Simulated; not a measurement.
# O3VCu, r2SCAN: a self-consistent calculation at fixed positions

Program: an electronic-structure code (development build), plane waves with its own PAW datasets. The cell matches entry 1526340 of the Crystallography Open Database, at 1.037 times its volume per atom.

## Input

Lengths are in Å, energies in eV and positions fractional. Keys for the starting density, mixing and convergence are left out.

```yaml
crystal:
  lattice:
    - [5.02441994, 0.0, 0.0]
    - [2.40274672, 4.91113114, 0.0]
    - [-2.43525374, 1.16050681, 4.17967251]
  atoms:
    - { symbol: O, position: [0.3546, 0.2248, 0.9717] }
    - { symbol: V, position: [0.2087, 0.9368, 0.852] }
    - { symbol: O, position: [0.0112, 0.7636, 0.5628] }
    - { symbol: O, position: [0.2734, 0.7679, 0.2073] }
    - { symbol: Cu, position: [0.2214, 0.429, 0.3612] }
kpoints:
  mp_grid: { grid: [5, 4, 4], shift: [0.0, 0.0, 0.5] }
magnetization:
  spin_polarized: false
scf:
  occupations: { method: fermi_dirac, width: 0.0141 }
  lower_state_search: "off"
hamiltonian:
  pseudopotentials: { kind: paw }
  xc: r2scan
basis:
  ecutwfc: 500
```

## Result

- Free energy: -11248.6443 eV per cell, -2249.7289 eV per atom (its zero depends on the PAW datasets)
- Energy extrapolated to zero smearing: -11248.6442 eV per cell
- Valence electrons: 50
- k-points at the start of the run: 40
- Spin: not polarised

Electrons near each atom are the smooth valence density's integral over a sphere (radii in Å: O 0.95, V 1.40, Cu 1.40). The spheres may overlap, only waves up to 11 Å⁻¹ are summed, and the values aren't ionic charges.

| Atom | Electrons |
|---|---|
| O 1 | 5.44 |
| V 2 | 12.55 |
| O 3 | 5.53 |
| O 4 | 5.53 |
| Cu 5 | 17.90 |

Long-wave Fourier components of the smooth valence density, as the integral over the cell of the density times exp(-iG·r), in electrons:

| h k l | d, Å | Re | Im |
|---|---|---|---|
| 0 1 0 | 4.732 | -3.68 | 2.22 |
| 0 0 1 | 4.180 | -2.86 | -6.80 |
| 1 0 -1 | 4.139 | 0.20 | -2.61 |
| 1 1 0 | 4.139 | -2.35 | 11.9 |
| 1 0 0 | 3.792 | 6.48 | -34.0 |
| 1 1 -1 | 3.670 | -6.38 | -21.2 |
| 0 1 1 | 3.655 | 10.4 | 15.4 |
| 0 1 -1 | 2.785 | 16.8 | -16.4 |
| 1 -1 -1 | 2.755 | -20.3 | -13.3 |
| 1 2 0 | 2.706 | 17.5 | -1.48 |
| 1 1 1 | 2.524 | 14.7 | -6.83 |
| 2 1 -1 | 2.511 | -13.3 | -4.36 |
| 1 0 -2 | 2.487 | -18.3 | 3.56 |
| 1 -1 0 | 2.425 | 1.33 | -0.79 |

This state isn't known to be the ground state.
